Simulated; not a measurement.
# N, PBE: a self-consistent calculation at fixed positions

Program: an electronic-structure code (development build), plane waves with its own PAW datasets. The system is an isolated atom, molecule or cluster in a periodic box.

## Input

Lengths are in Å, energies in eV and positions fractional. Keys for the starting density, mixing and convergence are left out.

```yaml
crystal:
  lattice:
    - [9.273557, 0.0, 0.0]
    - [0.0, 9.811128, 0.0]
    - [0.0, 0.0, 10.82317]
  atoms:
    - { symbol: "N", position: [0.309111, 0.201312, 0.933814] }
kpoints:
  mp_grid: { grid: [1, 1, 1], shift: [0.0, 0.0, 0.0] }
magnetization:
  spin_polarized: false
scf:
  occupations: { method: fermi_dirac }
  lower_state_search: "off"
hamiltonian:
  pseudopotentials: { kind: paw }
  xc: pbe
basis:
  ecutwfc: 420
```

## Result

- Free energy: -376.0256 eV per cell, -376.0256 eV per atom (its zero depends on the PAW datasets)
- Energy extrapolated to zero smearing: -375.8177 eV per cell
- Valence electrons: 5
- k-points at the start of the run: 1
- Spin: not polarised

Electrons near each atom are the smooth valence density's integral over a sphere (radii in Å: N 1.02). The spheres may overlap, only waves up to 11 Å⁻¹ are summed, and the values aren't ionic charges.

| Atom | Electrons |
|---|---|
| N 1 | 3.99 |

Long-wave Fourier components of the smooth valence density, as its integral over the cell times exp(-iG·r), in electrons:

| h k l | d, Å | Re | Im |
|---|---|---|---|
| 0 0 1 | 10.823 | 4.39 | 1.94 |
| 0 1 0 | 9.811 | 1.43 | -4.54 |
| 1 0 0 | 9.274 | -1.72 | -4.41 |
| 0 1 1 | 7.269 | 3.02 | -3.44 |
| 0 1 -1 | 7.269 | -0.50 | -4.55 |
| 1 0 1 | 7.042 | 0.20 | -4.55 |
| 1 0 -1 | 7.042 | -3.22 | -3.21 |
| 1 1 0 | 6.739 | -4.50 | 0.29 |
| 1 -1 0 | 6.739 | 3.52 | -2.83 |
| 1 1 1 | 5.721 | -4.08 | -1.49 |
| 1 1 -1 | 5.721 | -3.85 | 2.01 |
| 1 -1 1 | 5.721 | 4.20 | -1.12 |
| 1 -1 -1 | 5.721 | 2.00 | -3.86 |
| 0 0 2 | 5.412 | 2.88 | 3.16 |

This state isn't known to be the ground state.
